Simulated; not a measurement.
# NdTb3Se3N2, PBE: a self-consistent calculation at fixed positions

Program: an electronic-structure code (development build), plane waves with its own PAW datasets. The cell is a crystal's, with a point defect. It was generated, and needn't be a real material.

## Input

Lengths are in Å, energies in eV and positions fractional. Keys for the starting density, mixing and convergence are left out.

```yaml
crystal:
  lattice:
    - [0.00743, 3.993654, 0.003731]
    - [6.789244, -1.984262, 0.068534]
    - [-0.045861, 1.989433, -7.94153]
  atoms:
    - { symbol: Nd, position: [0.12369, 0.880222, 0.672598] }
    - { symbol: Tb, position: [0.927356, 0.134608, 0.355358] }
    - { symbol: Se, position: [0.98845, 0.002878, 0.999248] }
    - { symbol: "N", position: [0.207638, 0.912815, 0.353652] }
    - { symbol: "N", position: [0.75696, 0.058945, 0.640256] }
    - { symbol: Se, position: [0.358402, 0.539101, 0.78472] }
    - { symbol: Se, position: [0.588609, 0.445427, 0.260284] }
    - { symbol: Tb, position: [0.329041, 0.733894, 0.143196] }
    - { symbol: Tb, position: [0.741078, 0.269924, 0.833373] }
kpoints:
  mp_grid: { grid: [5, 3, 3], shift: [0.0, 0.5, 0.5] }
magnetization:
  spin_polarized: false
scf:
  occupations: { method: fermi_dirac }
  lower_state_search: "off"
hamiltonian:
  pseudopotentials: { kind: paw }
  xc: pbe
basis:
  ecutwfc: 420
```

## Result

- Free energy: -54334.6640 eV per cell, -6037.1849 eV per atom (its zero depends on the PAW datasets)
- Energy extrapolated to zero smearing: -54333.2366 eV per cell
- Valence electrons: 129
- k-points at the start of the run: 23
- Spin: not polarised

Electrons near each atom are the smooth valence density's integral over a sphere (radii in Å: Nd 1.40, Tb 1.40, Se 1.40, N 1.02). The spheres may overlap, only waves up to 11 Å⁻¹ are summed, and the values aren't ionic charges.

| Atom | Electrons |
|---|---|
| Nd 1 | 11.60 |
| Tb 2 | 16.95 |
| Se 3 | 15.20 |
| N 4 | 4.78 |
| N 5 | 4.89 |
| Se 6 | 15.14 |
| Se 7 | 15.04 |
| Tb 8 | 16.99 |
| Tb 9 | 17.08 |

Long-wave Fourier components of the smooth valence density, as its integral over the cell times exp(-iG·r), in electrons:

| h k l | d, Å | Re | Im |
|---|---|---|---|
| 0 0 1 | 7.942 | 14.4 | -1.84 |
| 0 1 0 | 6.792 | 10.9 | -5.45 |
| 0 1 -1 | 5.205 | -10.3 | 7.80 |
| 0 1 1 | 5.120 | 0.16 | 4.39 |
| 0 0 2 | 3.971 | -31.8 | 12.0 |
| 1 0 0 | 3.734 | 6.02 | -0.30 |
| 1 -1 1 | 3.724 | -2.75 | -4.41 |
| 1 0 1 | 3.723 | -5.35 | -1.09 |
| 1 -1 0 | 3.719 | 2.47 | 12.4 |
| 0 1 -2 | 3.453 | -5.25 | 6.88 |
| 0 1 2 | 3.404 | 60.1 | 0.73 |
| 0 2 0 | 3.396 | 10.3 | -2.15 |
| 0 2 -1 | 3.142 | 0.84 | -0.81 |
| 1 0 -1 | 3.116 | -1.75 | -5.00 |

This state isn't known to be the ground state.
